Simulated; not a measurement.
# Ta4N2, PBE: a self-consistent calculation at fixed positions

Program: an electronic-structure code (development build), plane waves with its own PAW datasets. The cell is a known structure type with other elements put in, then strained and with its atoms displaced. It was generated, and needn't be a real material.

## Input

Lengths are in Å, energies in eV and positions fractional. Keys for the starting density, mixing and convergence are left out.

```yaml
crystal:
  lattice:
    - [0.058582, 4.33857, 0.01299]
    - [4.359562, 0.058582, -0.002717]
    - [2.211962, 2.184762, -4.751189]
  atoms:
    - { symbol: Ta, position: [0.390045, 0.127472, 0.724166] }
    - { symbol: Ta, position: [0.140396, 0.388751, 0.221182] }
    - { symbol: Ta, position: [0.606419, 0.865446, 0.282312] }
    - { symbol: Ta, position: [0.868458, 0.622152, 0.767396] }
    - { symbol: "N", position: [0.620591, 0.377195, 0.243577] }
    - { symbol: "N", position: [0.379177, 0.626153, 0.747049] }
kpoints:
  mp_grid: { grid: [5, 5, 4], shift: [0.0, 0.0, 0.0] }
magnetization:
  spin_polarized: false
scf:
  occupations: { method: fermi_dirac }
  lower_state_search: "off"
hamiltonian:
  pseudopotentials: { kind: paw }
  xc: pbe
basis:
  ecutwfc: 420
```

## Result

- Free energy: -40500.6089 eV per cell, -6750.1015 eV per atom (its zero depends on the PAW datasets)
- Energy extrapolated to zero smearing: -40500.5372 eV per cell
- Valence electrons: 62
- k-points at the start of the run: 51
- Spin: not polarised

Electrons near each atom are the smooth valence density's integral over a sphere (radii in Å: Ta 1.40, N 1.02). The spheres may overlap, only waves up to 11 Å⁻¹ are summed, and the values aren't ionic charges.

| Atom | Electrons |
|---|---|
| Ta 1 | 11.25 |
| Ta 2 | 11.25 |
| Ta 3 | 11.27 |
| Ta 4 | 11.26 |
| N 5 | 5.07 |
| N 6 | 5.09 |

Long-wave Fourier components of the smooth valence density, as its integral over the cell times exp(-iG·r), in electrons:

| h k l | d, Å | Re | Im |
|---|---|---|---|
| 0 0 1 | 4.756 | -0.64 | 0.17 |
| 0 1 1 | 3.964 | -8.46 | -0.11 |
| 0 1 0 | 3.960 | -6.52 | 0.77 |
| 1 0 0 | 3.955 | -7.67 | -0.47 |
| 1 0 1 | 3.938 | 7.06 | -0.05 |
| 1 1 1 | 3.117 | 0.45 | 0.01 |
| 1 -1 0 | 3.034 | -0.47 | 0.01 |
| 1 1 0 | 2.611 | -15.5 | 0.25 |
| 1 1 2 | 2.603 | 15.3 | -0.28 |
| 1 0 -1 | 2.567 | -0.08 | -0.63 |
| 0 1 2 | 2.566 | -0.09 | 0.59 |
| 1 -1 -1 | 2.564 | -14.7 | 0.10 |
| 0 1 -1 | 2.562 | 0.87 | -0.97 |
| 1 0 2 | 2.553 | 0.57 | -0.29 |

This state isn't known to be the ground state.
